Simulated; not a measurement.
# Ba4BSb2, a composed functional: a self-consistent calculation at fixed positions

Program: an electronic-structure code (development build), plane waves with its own PAW datasets. The cell is a known structure type with other elements put in, then strained and with its atoms displaced. It was generated, and needn't be a real material.

## Input

Lengths are in Å, energies in eV and positions fractional. Keys for the starting density, mixing and convergence are left out.

```yaml
crystal:
  lattice:
    - [0.033404, 5.151889, -0.068162]
    - [5.216473, 0.033404, -0.01482]
    - [2.650931, 2.712196, -9.571485]
  atoms:
    - { symbol: Ba, position: [0.328275, 0.316126, 0.34455] }
    - { symbol: Ba, position: [0.671246, 0.682224, 0.65871] }
    - { symbol: B, position: [0.480722, 0.502228, 0.994428] }
    - { symbol: Sb, position: [0.11046, 0.121688, 0.737099] }
    - { symbol: Sb, position: [0.855081, 0.852313, 0.271051] }
    - { symbol: Ba, position: [0.493267, 0.993411, 0.004985] }
    - { symbol: Ba, position: [0.00452, 0.517124, 0.986634] }
kpoints:
  mp_grid: { grid: [4, 4, 2], shift: [0.5, 0.0, 0.0] }
magnetization:
  spin_polarized: false
scf:
  occupations: { method: gaussian, width: 0.0895 }
  lower_state_search: "off"
hamiltonian:
  pseudopotentials: { kind: paw }
  xc: { exchange: r2scan, correlation: pbe }
basis:
  ecutwfc: 500
```

## Result

- Free energy: -37013.6592 eV per cell, -5287.6656 eV per atom (its zero depends on the PAW datasets)
- Energy extrapolated to zero smearing: -37013.6521 eV per cell
- Valence electrons: 73
- k-points at the start of the run: 16
- Spin: not polarised

Electrons near each atom are the smooth valence density's integral over a sphere (radii in Å: Ba 1.40, B 1.15, Sb 1.40). The spheres may overlap, only waves up to 11 Å⁻¹ are summed, and the values aren't ionic charges.

| Atom | Electrons |
|---|---|
| Ba 1 | 7.32 |
| Ba 2 | 7.33 |
| B 3 | 2.59 |
| Sb 4 | 13.17 |
| Sb 5 | 13.14 |
| Ba 6 | 7.48 |
| Ba 7 | 7.52 |

Long-wave Fourier components of the smooth valence density, as its integral over the cell times exp(-iG·r), in electrons:

| h k l | d, Å | Re | Im |
|---|---|---|---|
| 0 0 1 | 9.527 | 7.74 | 0.74 |
| 0 1 1 | 5.038 | 7.26 | 1.14 |
| 0 1 0 | 5.024 | 8.61 | 2.33 |
| 1 0 1 | 5.004 | 7.28 | 1.27 |
| 1 0 0 | 4.940 | 8.56 | 1.10 |
| 0 0 2 | 4.764 | -13.9 | 2.13 |
| 1 0 2 | 4.052 | -10.2 | -0.81 |
| 0 1 2 | 4.042 | -9.69 | -1.24 |
| 0 1 -1 | 4.021 | -9.81 | -0.30 |
| 1 0 -1 | 3.951 | -9.04 | -3.29 |
| 1 1 1 | 3.688 | 22.5 | 3.67 |
| 1 -1 0 | 3.642 | 22.6 | 0.41 |
| 1 1 2 | 3.466 | -13.7 | -0.21 |
| 1 -1 1 | 3.418 | -14.7 | -0.17 |

This state isn't known to be the ground state.
